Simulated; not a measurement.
# Zn2As2Na2O10, PBE: a self-consistent calculation at fixed positions

Program: an electronic-structure code (development build), plane waves with its own PAW datasets. The cell is a slab in vacuum. It was generated, and needn't be a real material.

## Input

Lengths are in Å, energies in eV and positions fractional. Keys for the starting density, mixing and convergence are left out.

```yaml
crystal:
  lattice:
    - [6.422163, 0.0, 0.0]
    - [-2.889578, -10.968321, 0.0]
    - [0.0, 0.0, 19.98610679]
  atoms:
    - { symbol: Zn, position: [0.658995, 0.843876, 0.44360899] }
    - { symbol: Zn, position: [0.045348, 0.502662, 0.5642794] }
    - { symbol: As, position: [0.06278, 0.806448, 0.54849532] }
    - { symbol: As, position: [0.548941, 0.31038, 0.54984576] }
    - { symbol: Na, position: [0.209194, 0.634783, 0.40058563] }
    - { symbol: Na, position: [0.692743, 0.158147, 0.41992597] }
    - { symbol: O, position: [0.476342, 0.158982, 0.6093552] }
    - { symbol: O, position: [0.982501, 0.654047, 0.61239369] }
    - { symbol: O, position: [0.803887, 0.020723, 0.4125091] }
    - { symbol: O, position: [0.040533, 0.606485, 0.47767919] }
    - { symbol: O, position: [0.936809, 0.824315, 0.48042552] }
    - { symbol: O, position: [0.722087, 0.43445, 0.56324303] }
    - { symbol: O, position: [0.554611, 0.655553, 0.4550504] }
    - { symbol: O, position: [0.331946, 0.072658, 0.39416455] }
    - { symbol: O, position: [0.41357, 0.842673, 0.38760631] }
    - { symbol: O, position: [0.353472, 0.601654, 0.57309297] }
kpoints:
  mp_grid: { grid: [3, 2, 1], shift: [0.0, 0.5, 0.0] }
magnetization:
  spin_polarized: false
scf:
  occupations: { method: fermi_dirac }
hamiltonian:
  pseudopotentials: { kind: paw }
  xc: pbe
basis:
  ecutwfc: 420
efield:
  axis: 3
  dipole_correction: true
```

## Result

- Free energy: -24967.4189 eV per cell, -1560.4637 eV per atom (its zero depends on the PAW datasets)
- Energy extrapolated to zero smearing: -24966.9012 eV per cell
- Valence electrons: 132
- k-points at the start of the run: 3
- Spin: not polarised

Electrons near each atom are the smooth valence density's integral over a sphere (radii in Å: Zn 1.40, As 1.40, Na 1.40, O 0.95). The spheres may overlap, only waves up to 11 Å⁻¹ are summed, and the values aren't ionic charges.

| Atom | Electrons |
|---|---|
| Zn 1 | 11.43 |
| Zn 2 | 11.28 |
| As 3 | 14.51 |
| As 4 | 14.87 |
| Na 5 | 8.67 |
| Na 6 | 8.62 |
| O 7 | 5.31 |
| O 8 | 5.37 |
| O 9 | 5.38 |
| O 10 | 5.41 |
| O 11 | 5.75 |
| O 12 | 5.80 |
| O 13 | 5.27 |
| O 14 | 5.16 |
| O 15 | 5.31 |
| O 16 | 5.23 |

Long-wave Fourier components of the smooth valence density, as its integral over the cell times exp(-iG·r), in electrons:

| h k l | d, Å | Re | Im |
|---|---|---|---|
| 0 0 1 | 19.986 | -117 | -1.15 |
| 0 1 0 | 10.968 | -7.31 | 25.8 |
| 0 0 2 | 9.993 | 78.0 | 0.66 |
| 0 1 1 | 9.616 | 14.7 | -41.1 |
| 0 1 -1 | 9.616 | 1.32 | -6.17 |
| 0 1 2 | 7.387 | -20.8 | 47.7 |
| 0 1 -2 | 7.387 | 2.13 | -11.4 |
| 0 0 3 | 6.662 | -29.2 | 2.24 |
| 1 0 0 | 6.210 | -1.82 | 5.52 |
| 1 -1 0 | 6.113 | -27.3 | -18.8 |
| 1 0 1 | 5.931 | 2.23 | 1.32 |
| 1 0 -1 | 5.931 | -1.80 | -14.7 |
| 1 -1 1 | 5.846 | 42.4 | 17.7 |
| 1 -1 -1 | 5.846 | 1.75 | 16.5 |

This state isn't known to be the ground state.
